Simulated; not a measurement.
# Fe2Al2, r2SCAN: a self-consistent calculation at fixed positions

Program: an electronic-structure code (development build), plane waves with its own PAW datasets. The cell matches entry 1541193 of the Crystallography Open Database, at 1.035 times its volume per atom.

## Input

Lengths are in Å, energies in eV and positions fractional. Keys for the starting density, mixing and convergence are left out.

```yaml
crystal:
  lattice:
    - [2.943539, 0.0, 2.943539]
    - [0.0, 2.943539, 0.0]
    - [2.943539, 0.0, -2.943539]
  atoms:
    - { symbol: Fe, position: [0.0, 0.5, 0.5], spin: 4.0 }
    - { symbol: Fe, position: [0.5, 0.5, 0.0], spin: -4.0 }
    - { symbol: Al, position: [0.0, 0.0, 0.0] }
    - { symbol: Al, position: [0.5, 0.0, 0.5] }
kpoints:
  mp_grid: { grid: [4, 6, 4], shift: [0.0, 0.0, 0.0] }
magnetization:
  spin_polarized: true
scf:
  occupations: { method: fermi_dirac, width: 0.0155 }
hamiltonian:
  pseudopotentials: { kind: paw }
  xc: r2scan
basis:
  ecutwfc: 500
```

## Result

- Free energy: -10053.2852 eV per cell, -2513.3213 eV per atom (its zero depends on the PAW datasets)
- Energy extrapolated to zero smearing: -10053.2835 eV per cell
- Valence electrons: 38
- k-points at the start of the run: 52 (the crystal's symmetry wasn't imposed)
- Spin: collinear
- Total spin moment of the cell: about 0.0 μB

Electrons near each atom are the smooth valence density's integral over a sphere (radii in Å: Fe 1.40, Al 1.40). The spheres may overlap, only waves up to 11 Å⁻¹ are summed, and the values aren't ionic charges. The spin moments are the program's own, from other spheres that don't overlap.

| Atom | Electrons | Spin moment, μB |
|---|---|---|
| Fe 1 | 15.86 | 2.25 |
| Fe 2 | 15.86 | -2.25 |
| Al 3 | 2.56 | 0.00 |
| Al 4 | 2.56 | 0.00 |

Long-wave Fourier components of the smooth valence density, as its integral over the cell times exp(-iG·r), in electrons:

| h k l | d, Å | Re | Im |
|---|---|---|---|
| 0 1 0 | 2.943 | -21.7 | 0.00 |
| 1 0 1 | 2.943 | -21.7 | 0.00 |
| 1 0 -1 | 2.943 | -21.7 | 0.00 |
| 0 0 2 | 2.081 | 17.2 | 0.00 |
| 1 1 1 | 2.081 | 17.1 | 0.00 |
| 1 1 -1 | 2.081 | 17.1 | 0.00 |
| 1 -1 1 | 2.081 | 17.1 | 0.00 |
| 1 -1 -1 | 2.081 | 17.1 | 0.00 |
| 2 0 0 | 2.081 | 17.2 | 0.00 |
| 0 1 2 | 1.700 | -14.4 | 0.00 |
| 0 1 -2 | 1.700 | -14.4 | 0.00 |
| 2 1 0 | 1.700 | -14.4 | 0.00 |
| 2 -1 0 | 1.700 | -14.4 | 0.00 |
| 0 2 0 | 1.472 | 11.4 | 0.00 |

This state isn't known to be the ground state.
